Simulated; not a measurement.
# TaS2Au, PBE: a self-consistent calculation at fixed positions

Program: an electronic-structure code (development build), plane waves with its own PAW datasets. The cell is a known structure type with other elements put in, at an estimated volume. It was generated, and needn't be a real material.

## Input

Lengths are in Å, energies in eV and positions fractional. Keys for the starting density, mixing and convergence are left out.

```yaml
crystal:
  lattice:
    - [3.127259, 0.0, 0.0]
    - [-1.563629, 2.708288, 0.0]
    - [0.0, 0.0, 8.499961]
  atoms:
    - { symbol: Ta, position: [0.3333, 0.6667, 0.5] }
    - { symbol: S, position: [0.0, 0.0, 0.31] }
    - { symbol: S, position: [0.0, 0.0, 0.69] }
    - { symbol: Au, position: [0.0, 0.0, 0.0] }
kpoints:
  mp_grid: { grid: [7, 7, 2], shift: [0.0, 0.0, 0.5] }
magnetization:
  spin_polarized: false
scf:
  occupations: { method: methfessel_paxton, width: 0.0347 }
  lower_state_search: "off"
hamiltonian:
  pseudopotentials: { kind: paw }
  xc: pbe
basis:
  ecutwfc: 420
```

## Result

- Free energy: -24888.1714 eV per cell, -6222.0428 eV per atom (its zero depends on the PAW datasets)
- Energy extrapolated to zero smearing: -24888.1711 eV per cell
- Valence electrons: 44
- k-points at the start of the run: 16
- Spin: not polarised

Electrons near each atom are the smooth valence density's integral over a sphere (radii in Å: Ta 1.40, S 1.32, Au 1.40). The spheres may overlap, only waves up to 11 Å⁻¹ are summed, and the values aren't ionic charges.

| Atom | Electrons |
|---|---|
| Ta 1 | 11.64 |
| S 2 | 5.61 |
| S 3 | 5.61 |
| Au 4 | 17.64 |

Long-wave Fourier components of the smooth valence density, as its integral over the cell times exp(-iG·r), in electrons:

| h k l | d, Å | Re | Im |
|---|---|---|---|
| 0 0 1 | 8.500 | 2.01 | 0.00 |
| 0 0 2 | 4.250 | 18.0 | 0.00 |
| 0 0 3 | 2.833 | 9.39 | 0.00 |
| 0 1 0 | 2.708 | 12.0 | 5.02 |
| 1 0 0 | 2.708 | 12.0 | -5.02 |
| 1 -1 0 | 2.708 | 12.0 | 5.01 |
| 1 0 1 | 2.580 | 11.3 | 4.67 |
| 1 0 -1 | 2.580 | 11.3 | 4.67 |
| 0 1 1 | 2.580 | 11.3 | -4.67 |
| 0 1 -1 | 2.580 | 11.3 | -4.67 |
| 1 -1 1 | 2.580 | 11.3 | -4.66 |
| 1 -1 -1 | 2.580 | 11.3 | -4.66 |
| 0 1 2 | 2.284 | 4.49 | 3.81 |
| 0 1 -2 | 2.284 | 4.49 | 3.81 |

This state isn't known to be the ground state.
